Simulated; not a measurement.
# V2O4, HSE06: a self-consistent calculation at fixed positions

Program: an electronic-structure code (development build), plane waves with its own PAW datasets. The cell is a crystal's, with a point defect. It was generated, and needn't be a real material.

## Input

Lengths are in Å, energies in eV and positions fractional. Keys for the starting density, mixing and convergence are left out.

```yaml
crystal:
  lattice:
    - [-0.001867, 2.910856, 0.004617]
    - [5.927179, -1.459227, -0.000378]
    - [0.673471, -0.007814, -4.651064]
  atoms:
    - { symbol: V, position: [0.158346, 0.280268, 0.627544], spin: 2.0 }
    - { symbol: V, position: [0.876104, 0.719443, 0.425531], spin: 2.0 }
    - { symbol: O, position: [0.65013, 0.217078, 0.854174] }
    - { symbol: O, position: [0.41907, 0.774707, 0.121374] }
    - { symbol: O, position: [0.324212, 0.591737, 0.638339] }
    - { symbol: O, position: [0.732585, 0.38262, 0.346777] }
kpoints:
  mp_grid: { grid: [6, 3, 4], shift: [0, 0, 0] }
magnetization:
  spin_polarized: true
scf:
  occupations: { method: fermi_dirac, width: 0.0529 }
hamiltonian:
  pseudopotentials: { kind: paw }
  xc: hse06
basis:
  ecutwfc: 420
```

## Result

- Free energy: -8090.9310 eV per cell, -1348.4885 eV per atom (its zero depends on the PAW datasets)
- Energy extrapolated to zero smearing: -8090.9310 eV per cell
- Valence electrons: 50
- k-points at the start of the run: 38
- Spin: collinear
- Total spin moment of the cell: about 2.0 μB

Electrons near each atom are the smooth valence density's integral over a sphere (radii in Å: V 1.40, O 0.95). The spheres may overlap, only waves up to 11 Å⁻¹ are summed, and the values aren't ionic charges. The spin moments are the program's own, from other spheres that don't overlap.

| Atom | Electrons | Spin moment, μB |
|---|---|---|
| V 1 | 13.47 | 0.74 |
| V 2 | 12.87 | 1.28 |
| O 3 | 5.74 | -0.10 |
| O 4 | 5.47 | -0.66 |
| O 5 | 5.86 | -0.04 |
| O 6 | 5.68 | -0.04 |

Long-wave Fourier components of the smooth valence density, as its integral over the cell times exp(-iG·r), in electrons:

| h k l | d, Å | Re | Im |
|---|---|---|---|
| 0 1 0 | 5.865 | -11.3 | -0.71 |
| 0 0 1 | 4.651 | -15.5 | 2.86 |
| 0 1 1 | 3.928 | 22.6 | -1.46 |
| 0 1 -1 | 3.414 | -3.83 | -0.69 |
| 0 2 0 | 2.933 | -21.1 | -0.12 |
| 1 -1 0 | 2.826 | 0.24 | 1.31 |
| 1 0 0 | 2.825 | 1.05 | 0.89 |
| 0 2 1 | 2.658 | 9.94 | -0.58 |
| 1 -1 -1 | 2.456 | -0.72 | 0.16 |
| 1 0 1 | 2.449 | -0.91 | 0.15 |
| 1 0 -1 | 2.381 | -17.3 | 0.35 |
| 1 -1 1 | 2.376 | -16.9 | 4.26 |
| 1 -2 0 | 2.336 | -2.62 | -1.76 |
| 0 2 -1 | 2.335 | -0.29 | 1.62 |

This state isn't known to be the ground state. A hybrid can settle in a wrong state on a partly filled d or f shell, so these values are doubtful.
